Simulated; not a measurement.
# B4Ru6Er2, PBE: a self-consistent calculation at fixed positions

Program: an electronic-structure code (development build), plane waves with its own PAW datasets. The cell matches entry 1510672 of the Crystallography Open Database, at 1.043 times its volume per atom.

## Input

Lengths are in Å, energies in eV and positions fractional. Keys for the starting density, mixing and convergence are left out.

```yaml
crystal:
  lattice:
    - [2.77220218, 4.80159413, 0.0]
    - [8.31660654, -4.80159413, 0.0]
    - [0.0, 0.0, 3.05971611]
  atoms:
    - { symbol: B, position: [0.0, 0.3333, 0.0] }
    - { symbol: B, position: [0.5, 0.8333, 0.0] }
    - { symbol: B, position: [0.49995, 0.16665, 0.0] }
    - { symbol: B, position: [0.99995, 0.66665, 0.0] }
    - { symbol: Ru, position: [0.25, 0.25, 0.5], spin: 2.0 }
    - { symbol: Ru, position: [0.75, 0.75, 0.5], spin: 2.0 }
    - { symbol: Ru, position: [0.0, 0.5, 0.5], spin: 2.0 }
    - { symbol: Ru, position: [0.5, 0.0, 0.5], spin: 2.0 }
    - { symbol: Ru, position: [0.25, 0.75, 0.5], spin: 2.0 }
    - { symbol: Ru, position: [0.75, 0.25, 0.5], spin: 2.0 }
    - { symbol: Er, position: [0.0, 0.0, 0.0], spin: 3.0 }
    - { symbol: Er, position: [0.5, 0.5, 0.0], spin: 3.0 }
kpoints:
  mp_grid: { grid: [3, 2, 6], shift: [0.5, 0.0, 0.5] }
magnetization:
  spin_polarized: true
scf:
  occupations: { method: gaussian, width: 0.0694 }
hamiltonian:
  pseudopotentials: { kind: paw }
  xc: pbe
basis:
  ecutwfc: 420
```

## Result

- Free energy: -60075.0612 eV per cell, -5006.2551 eV per atom (its zero depends on the PAW datasets)
- Energy extrapolated to zero smearing: -60075.0496 eV per cell
- Valence electrons: 152
- k-points at the start of the run: 18 (the crystal's symmetry wasn't imposed)
- Spin: collinear
- Total spin moment of the cell: about 4.9 μB

Electrons near each atom are the smooth valence density's integral over a sphere (radii in Å: B 1.15, Ru 1.40, Er 1.40). The spheres may overlap, only waves up to 11 Å⁻¹ are summed, and the values aren't ionic charges. The spin moments are the program's own, from other spheres that don't overlap.

| Atom | Electrons | Spin moment, μB |
|---|---|---|
| B 1 | 3.07 | -0.01 |
| B 2 | 3.07 | -0.01 |
| B 3 | 3.07 | -0.01 |
| B 4 | 3.07 | -0.01 |
| Ru 5 | 15.42 | -0.07 |
| Ru 6 | 15.42 | -0.07 |
| Ru 7 | 15.42 | -0.05 |
| Ru 8 | 15.42 | -0.05 |
| Ru 9 | 15.42 | -0.07 |
| Ru 10 | 15.42 | -0.07 |
| Er 11 | 19.95 | 2.70 |
| Er 12 | 19.95 | 2.70 |

Long-wave Fourier components of the smooth valence density, as its integral over the cell times exp(-iG·r), in electrons:

| h k l | d, Å | Re | Im |
|---|---|---|---|
| 0 2 0 | 4.802 | 5.98 | 0.00 |
| 1 1 0 | 4.802 | 5.98 | 0.00 |
| 1 -1 0 | 4.802 | 5.99 | 0.00 |
| 0 0 1 | 3.060 | -23.9 | 0.00 |
| 1 3 0 | 2.772 | 13.9 | 0.00 |
| 1 -3 0 | 2.772 | 13.9 | 0.00 |
| 2 0 0 | 2.772 | 13.9 | 0.00 |
| 0 2 1 | 2.580 | 40.3 | 0.00 |
| 0 2 -1 | 2.580 | 40.3 | 0.00 |
| 1 1 1 | 2.580 | 40.3 | 0.00 |
| 1 1 -1 | 2.580 | 40.3 | 0.00 |
| 1 -1 1 | 2.580 | 40.3 | 0.00 |
| 1 -1 -1 | 2.580 | 40.3 | 0.00 |
| 0 4 0 | 2.401 | 67.7 | 0.00 |

This state isn't known to be the ground state. An open f shell has many self-consistent states, and a run often ends in a higher one.
